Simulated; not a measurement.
# Li4Cl3BrO8, r2SCAN: a self-consistent calculation at fixed positions

Program: an electronic-structure code (development build), plane waves with its own PAW datasets. The cell is a crystal's, with a point defect. It was generated, and needn't be a real material.

## Input

Lengths are in Å, energies in eV and positions fractional. Keys for the starting density, mixing and convergence are left out.

```yaml
crystal:
  lattice:
    - [4.725587, -0.011327, 0.017791]
    - [-0.011327, 4.771063, -0.002319]
    - [0.038798, -0.005058, 10.410549]
  atoms:
    - { symbol: Li, position: [0.263262, 0.777083, 0.248802] }
    - { symbol: Li, position: [0.756449, 0.272797, 0.745673] }
    - { symbol: Li, position: [0.781803, 0.253397, 0.245891] }
    - { symbol: Li, position: [0.250552, 0.763844, 0.748029] }
    - { symbol: Cl, position: [0.734267, 0.745564, 0.070516] }
    - { symbol: Cl, position: [0.792215, 0.774299, 0.582151] }
    - { symbol: Br, position: [0.259821, 0.258357, 0.421835] }
    - { symbol: Cl, position: [0.284257, 0.220683, 0.924062] }
    - { symbol: O, position: [0.576654, 0.554989, 0.16076] }
    - { symbol: O, position: [0.96393, 0.568396, 0.65662] }
    - { symbol: O, position: [0.951357, 0.929672, 0.158815] }
    - { symbol: O, position: [0.541468, 0.944449, 0.657332] }
    - { symbol: O, position: [0.017252, 0.425771, 0.331606] }
    - { symbol: O, position: [0.442438, 0.447122, 0.844276] }
    - { symbol: O, position: [0.440663, 0.034159, 0.351084] }
    - { symbol: O, position: [0.073341, 0.041236, 0.848186] }
kpoints:
  mp_grid: { grid: [4, 4, 2], shift: [0.5, 0.5, 0.0] }
magnetization:
  spin_polarized: false
scf:
  occupations: { method: fermi_dirac, width: 0.0707 }
  lower_state_search: "off"
hamiltonian:
  pseudopotentials: { kind: paw }
  xc: r2scan
basis:
  ecutwfc: 500
```

## Result

- Free energy: -11402.4192 eV per cell, -712.6512 eV per atom (its zero depends on the PAW datasets)
- Energy extrapolated to zero smearing: -11402.4192 eV per cell
- Valence electrons: 88
- k-points at the start of the run: 16
- Spin: not polarised

Electrons near each atom are the smooth valence density's integral over a sphere (radii in Å: Li 1.40, Cl 1.28, Br 1.40, O 0.95). The spheres may overlap, only waves up to 11 Å⁻¹ are summed, and the values aren't ionic charges.

| Atom | Electrons |
|---|---|
| Li 1 | 3.62 |
| Li 2 | 3.24 |
| Li 3 | 4.25 |
| Li 4 | 3.90 |
| Cl 5 | 7.43 |
| Cl 6 | 7.47 |
| Br 7 | 7.86 |
| Cl 8 | 7.59 |
| O 9 | 5.92 |
| O 10 | 5.93 |
| O 11 | 5.75 |
| O 12 | 5.74 |
| O 13 | 5.80 |
| O 14 | 5.84 |
| O 15 | 5.94 |
| O 16 | 5.87 |

Long-wave Fourier components of the smooth valence density, as its integral over the cell times exp(-iG·r), in electrons:

| h k l | d, Å | Re | Im |
|---|---|---|---|
| 0 0 1 | 10.410 | 0.49 | 0.03 |
| 0 0 2 | 5.205 | -14.8 | -0.34 |
| 0 1 0 | 4.771 | 2.09 | 1.94 |
| 1 0 0 | 4.725 | 0.38 | 0.15 |
| 0 1 -1 | 4.339 | 0.16 | -0.98 |
| 0 1 1 | 4.336 | -1.04 | 0.74 |
| 1 0 1 | 4.315 | 0.98 | -1.18 |
| 1 0 -1 | 4.291 | -4.21 | 0.59 |
| 0 1 -2 | 3.519 | -22.8 | -1.12 |
| 0 1 2 | 3.515 | 25.8 | 0.68 |
| 1 0 2 | 3.512 | 21.8 | -2.23 |
| 1 0 -2 | 3.486 | -24.8 | 2.25 |
| 0 0 3 | 3.470 | 1.06 | 2.05 |
| 1 -1 0 | 3.365 | 9.25 | -4.04 |

This state isn't known to be the ground state.
